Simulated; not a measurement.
# Se2CrAg, PBE: a self-consistent calculation at fixed positions

Program: an electronic-structure code (development build), plane waves with its own PAW datasets. The cell is a known structure type with other elements put in, then strained and with its atoms displaced. It was generated, and needn't be a real material.

## Input

Lengths are in Å, energies in eV and positions fractional. Keys for the starting density, mixing and convergence are left out.

```yaml
crystal:
  lattice:
    - [3.808915, 0.043876, 0.102144]
    - [-1.86646, 3.328199, -0.051293]
    - [-1.711762, 1.094324, 6.503343]
  atoms:
    - { symbol: Se, position: [0.062758, 0.014032, 0.016809] }
    - { symbol: Se, position: [0.13855, 0.851483, 0.400498] }
    - { symbol: Cr, position: [0.724183, 0.227072, 0.218961] }
    - { symbol: Ag, position: [0.260935, 0.757646, 0.767315] }
kpoints:
  mp_grid: { grid: [5, 5, 3], shift: [0.5, 0.5, 0.0] }
magnetization:
  spin_polarized: false
scf:
  occupations: { method: fermi_dirac }
  lower_state_search: "off"
hamiltonian:
  pseudopotentials: { kind: paw }
  xc: pbe
basis:
  ecutwfc: 420
```

## Result

- Free energy: -21905.3687 eV per cell, -5476.3422 eV per atom (its zero depends on the PAW datasets)
- Energy extrapolated to zero smearing: -21905.2989 eV per cell
- Valence electrons: 65
- k-points at the start of the run: 38
- Spin: not polarised

Electrons near each atom are the smooth valence density's integral over a sphere (radii in Å: Se 1.40, Cr 1.40, Ag 1.40). The spheres may overlap, only waves up to 11 Å⁻¹ are summed, and the values aren't ionic charges.

| Atom | Electrons |
|---|---|
| Se 1 | 15.23 |
| Se 2 | 15.27 |
| Cr 3 | 13.37 |
| Ag 4 | 18.09 |

Long-wave Fourier components of the smooth valence density, as its integral over the cell times exp(-iG·r), in electrons:

| h k l | d, Å | Re | Im |
|---|---|---|---|
| 0 0 1 | 6.547 | 6.95 | -5.31 |
| 1 0 0 | 3.320 | 15.6 | -16.9 |
| 0 1 0 | 3.302 | 20.4 | 11.8 |
| 0 0 2 | 3.274 | -7.40 | 7.61 |
| 1 -1 -1 | 3.207 | 16.8 | 8.63 |
| 0 1 1 | 3.169 | -11.2 | -14.6 |
| 1 -1 0 | 3.152 | -14.7 | -14.2 |
| 1 0 -1 | 3.118 | -12.8 | 7.66 |
| 1 0 1 | 2.825 | 19.3 | -1.40 |
| 0 1 -1 | 2.768 | 21.2 | -2.65 |
| 1 -1 -2 | 2.667 | 19.3 | -2.69 |
| 1 -1 1 | 2.576 | 2.02 | 2.20 |
| 0 1 2 | 2.547 | -3.46 | 1.49 |
| 1 0 -2 | 2.488 | 0.96 | -7.03 |

This state isn't known to be the ground state.
